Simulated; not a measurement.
# ReV, PBE: a self-consistent calculation at fixed positions

Program: an electronic-structure code (development build), plane waves with its own PAW datasets. The system is an isolated atom, molecule or cluster in a periodic box.

## Input

Lengths are in Å, energies in eV and positions fractional. Keys for the starting density, mixing and convergence are left out.

```yaml
crystal:
  lattice:
    - [12.57806, 0.0, 0.0]
    - [0.0, 10.214778, 0.0]
    - [0.0, 0.0, 12.383689]
  atoms:
    - { symbol: Re, position: [0.363954196, 0.544885967, 0.37117126], spin: -0.47 }
    - { symbol: V, position: [0.636045804, 0.455114033, 0.62882874], spin: -5.0 }
kpoints:
  mp_grid: { grid: [1, 1, 1], shift: [0.0, 0.0, 0.0] }
magnetization:
  spin_polarized: true
scf:
  occupations: { method: fermi_dirac }
hamiltonian:
  pseudopotentials: { kind: paw }
  xc: pbe
basis:
  ecutwfc: 420
```

## Result

- Free energy: -13767.5363 eV per cell, -6883.7682 eV per atom (its zero depends on the PAW datasets)
- Energy extrapolated to zero smearing: -13767.4236 eV per cell
- Valence electrons: 28
- k-points at the start of the run: 1
- Spin: collinear
- Total spin moment of the cell: about 0.0 μB

Electrons near each atom are the smooth valence density's integral over a sphere (radii in Å: Re 1.40, V 1.40). The spheres may overlap, only waves up to 11 Å⁻¹ are summed, and the values aren't ionic charges. The spin moments are the program's own, from other spheres that don't overlap.

| Atom | Electrons | Spin moment, μB |
|---|---|---|
| Re 1 | 12.94 | -4.83 |
| V 2 | 11.64 | 4.50 |

Long-wave Fourier components of the smooth valence density, as its integral over the cell times exp(-iG·r), in electrons:

| h k l | d, Å | Re | Im |
|---|---|---|---|
| 1 0 0 | 12.578 | -17.7 | -1.47 |
| 0 0 1 | 12.384 | -18.6 | -1.41 |
| 0 1 0 | 10.215 | -25.4 | 0.51 |
| 1 0 1 | 8.825 | -2.39 | 1.74 |
| 1 0 -1 | 8.825 | 25.9 | 0.08 |
| 1 1 0 | 7.929 | 21.4 | 0.89 |
| 1 -1 0 | 7.929 | 10.7 | 1.49 |
| 0 1 1 | 7.880 | 22.0 | 0.82 |
| 0 1 -1 | 7.880 | 11.8 | -1.45 |
| 1 1 1 | 6.678 | -4.63 | -1.41 |
| 1 1 -1 | 6.678 | -23.9 | 0.34 |
| 1 -1 1 | 6.678 | 8.99 | -1.36 |
| 1 -1 -1 | 6.678 | -23.3 | -0.46 |
| 2 0 0 | 6.289 | -3.33 | 1.35 |

This state isn't known to be the ground state.
